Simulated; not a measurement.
# Sr2F2Bi2S4, r2SCAN: a self-consistent calculation at fixed positions

Program: an electronic-structure code (development build), plane waves with its own PAW datasets. The cell is strained, with displaced atoms. It was generated, and needn't be a real material.

## Input

Lengths are in Å, energies in eV and positions fractional. Keys for the starting density, mixing and convergence are left out.

```yaml
crystal:
  lattice:
    - [3.978807, -0.032305, 0.019237]
    - [-0.032305, 4.101435, -0.062809]
    - [0.065149, -0.21271, 14.039339]
  atoms:
    - { symbol: Sr, position: [0.264277, 0.275892, 0.099507] }
    - { symbol: Sr, position: [0.775901, 0.707409, 0.898609] }
    - { symbol: F, position: [0.758209, 0.245199, 0.982436] }
    - { symbol: F, position: [0.270236, 0.739336, 0.998178] }
    - { symbol: Bi, position: [0.247833, 0.181774, 0.635997] }
    - { symbol: Bi, position: [0.760708, 0.743516, 0.368199] }
    - { symbol: S, position: [0.220801, 0.246074, 0.384416] }
    - { symbol: S, position: [0.723214, 0.74557, 0.618666] }
    - { symbol: S, position: [0.237548, 0.163549, 0.823129] }
    - { symbol: S, position: [0.769416, 0.796828, 0.168617] }
kpoints:
  mp_grid: { grid: [5, 5, 2], shift: [0.5, 0.5, 0.5] }
magnetization:
  spin_polarized: false
scf:
  occupations: { method: fermi_dirac }
  lower_state_search: "off"
hamiltonian:
  pseudopotentials: { kind: paw }
  xc: r2scan
basis:
  ecutwfc: 500
```

## Result

- Free energy: -37188.2173 eV per cell, -3718.8217 eV per atom (its zero depends on the PAW datasets)
- Energy extrapolated to zero smearing: -37188.2147 eV per cell
- Valence electrons: 88
- k-points at the start of the run: 25
- Spin: not polarised

Electrons near each atom are the smooth valence density's integral over a sphere (radii in Å: Sr 1.40, F 0.96, Bi 1.40, S 1.32). The spheres may overlap, only waves up to 11 Å⁻¹ are summed, and the values aren't ionic charges.

| Atom | Electrons |
|---|---|
| Sr 1 | 8.04 |
| Sr 2 | 8.13 |
| F 3 | 6.77 |
| F 4 | 6.77 |
| Bi 5 | 12.65 |
| Bi 6 | 12.56 |
| S 7 | 5.26 |
| S 8 | 5.29 |
| S 9 | 5.32 |
| S 10 | 5.28 |

Long-wave Fourier components of the smooth valence density, as the integral over the cell of the density times exp(-iG·r), in electrons:

| h k l | d, Å | Re | Im |
|---|---|---|---|
| 0 0 1 | 14.034 | 6.91 | 1.44 |
| 0 0 2 | 7.017 | 10.6 | 1.44 |
| 0 0 3 | 4.678 | 22.2 | 0.76 |
| 0 1 0 | 4.100 | 4.12 | 1.15 |
| 1 0 0 | 3.978 | 1.61 | -0.03 |
| 0 1 -1 | 3.968 | -12.1 | -4.18 |
| 0 1 1 | 3.903 | 5.40 | 3.23 |
| 1 0 1 | 3.837 | 8.23 | -0.49 |
| 1 0 -1 | 3.818 | -8.91 | 0.45 |
| 0 1 -2 | 3.587 | 11.6 | 4.23 |
| 0 0 4 | 3.509 | -24.0 | 3.50 |
| 0 1 2 | 3.494 | -17.6 | -3.61 |
| 1 0 2 | 3.474 | -18.2 | 3.26 |
| 1 0 -2 | 3.447 | 16.6 | -2.42 |

This state isn't known to be the ground state.
